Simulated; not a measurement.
# Si4Ir3OsHo4, r2SCAN: a self-consistent calculation at fixed positions

Program: an electronic-structure code (development build), plane waves with its own PAW datasets. The cell is a crystal's, with a point defect. It was generated, and needn't be a real material.

## Input

Lengths are in Å, energies in eV and positions fractional. Keys for the starting density, mixing and convergence are left out.

```yaml
crystal:
  lattice:
    - [6.995846, -0.01112, -0.134769]
    - [-0.006857, 4.224154, 0.083595]
    - [-0.148164, 0.14904, 7.619549]
  atoms:
    - { symbol: Si, position: [0.28974, 0.233171, 0.395815] }
    - { symbol: Si, position: [0.217237, 0.756056, 0.890096] }
    - { symbol: Si, position: [0.781724, 0.247488, 0.105251] }
    - { symbol: Si, position: [0.723854, 0.75508, 0.600204] }
    - { symbol: Ir, position: [0.156451, 0.225505, 0.061159] }
    - { symbol: Ir, position: [0.338894, 0.721022, 0.558345] }
    - { symbol: Os, position: [0.642504, 0.238761, 0.436389] }
    - { symbol: Ir, position: [0.850024, 0.759654, 0.944901] }
    - { symbol: Ho, position: [0.018404, 0.253162, 0.682327] }
    - { symbol: Ho, position: [0.506857, 0.750141, 0.196316] }
    - { symbol: Ho, position: [0.513704, 0.24518, 0.828338] }
    - { symbol: Ho, position: [0.011512, 0.759013, 0.326048] }
kpoints:
  mp_grid: { grid: [3, 4, 3], shift: [0.0, 0.5, 0.5] }
magnetization:
  spin_polarized: false
scf:
  occupations: { method: fermi_dirac, width: 0.1363 }
  lower_state_search: standard
hamiltonian:
  pseudopotentials: { kind: paw }
  xc: r2scan
basis:
  ecutwfc: 500
```

## Result

- Free energy: -95122.5789 eV per cell, -7926.8816 eV per atom (its zero depends on the PAW datasets)
- Energy extrapolated to zero smearing: -95121.4345 eV per cell
- Valence electrons: 167
- k-points at the start of the run: 18
- Spin: not polarised

Electrons near each atom are the smooth valence density's integral over a sphere (radii in Å: Si 1.40, Ir 1.40, Os 1.40, Ho 1.40). The spheres may overlap, only waves up to 11 Å⁻¹ are summed, and the values aren't ionic charges.

| Atom | Electrons |
|---|---|
| Si 1 | 3.73 |
| Si 2 | 3.52 |
| Si 3 | 3.56 |
| Si 4 | 3.53 |
| Ir 5 | 16.00 |
| Ir 6 | 16.08 |
| Os 7 | 14.92 |
| Ir 8 | 16.01 |
| Ho 9 | 18.97 |
| Ho 10 | 19.00 |
| Ho 11 | 18.95 |
| Ho 12 | 19.00 |

Long-wave Fourier components of the smooth valence density, as its integral over the cell times exp(-iG·r), in electrons:

| h k l | d, Å | Re | Im |
|---|---|---|---|
| 0 0 1 | 7.611 | -0.34 | -1.42 |
| 1 0 0 | 6.992 | 0.31 | -3.22 |
| 1 0 -1 | 5.251 | 1.63 | 1.90 |
| 1 0 1 | 5.053 | 1.98 | 5.99 |
| 0 1 0 | 4.222 | 2.83 | 0.89 |
| 0 0 2 | 3.805 | -3.37 | 3.55 |
| 0 1 1 | 3.755 | 38.1 | -5.84 |
| 0 1 -1 | 3.632 | -30.8 | -1.28 |
| 1 -1 0 | 3.617 | 3.03 | 0.10 |
| 1 1 0 | 3.611 | 1.19 | 2.61 |
| 2 0 0 | 3.496 | 37.5 | -8.92 |
| 1 0 -2 | 3.398 | 21.9 | 2.42 |
| 1 -1 -1 | 3.337 | 28.9 | -3.20 |
| 1 0 2 | 3.289 | -17.5 | -3.32 |

This state isn't known to be the ground state.
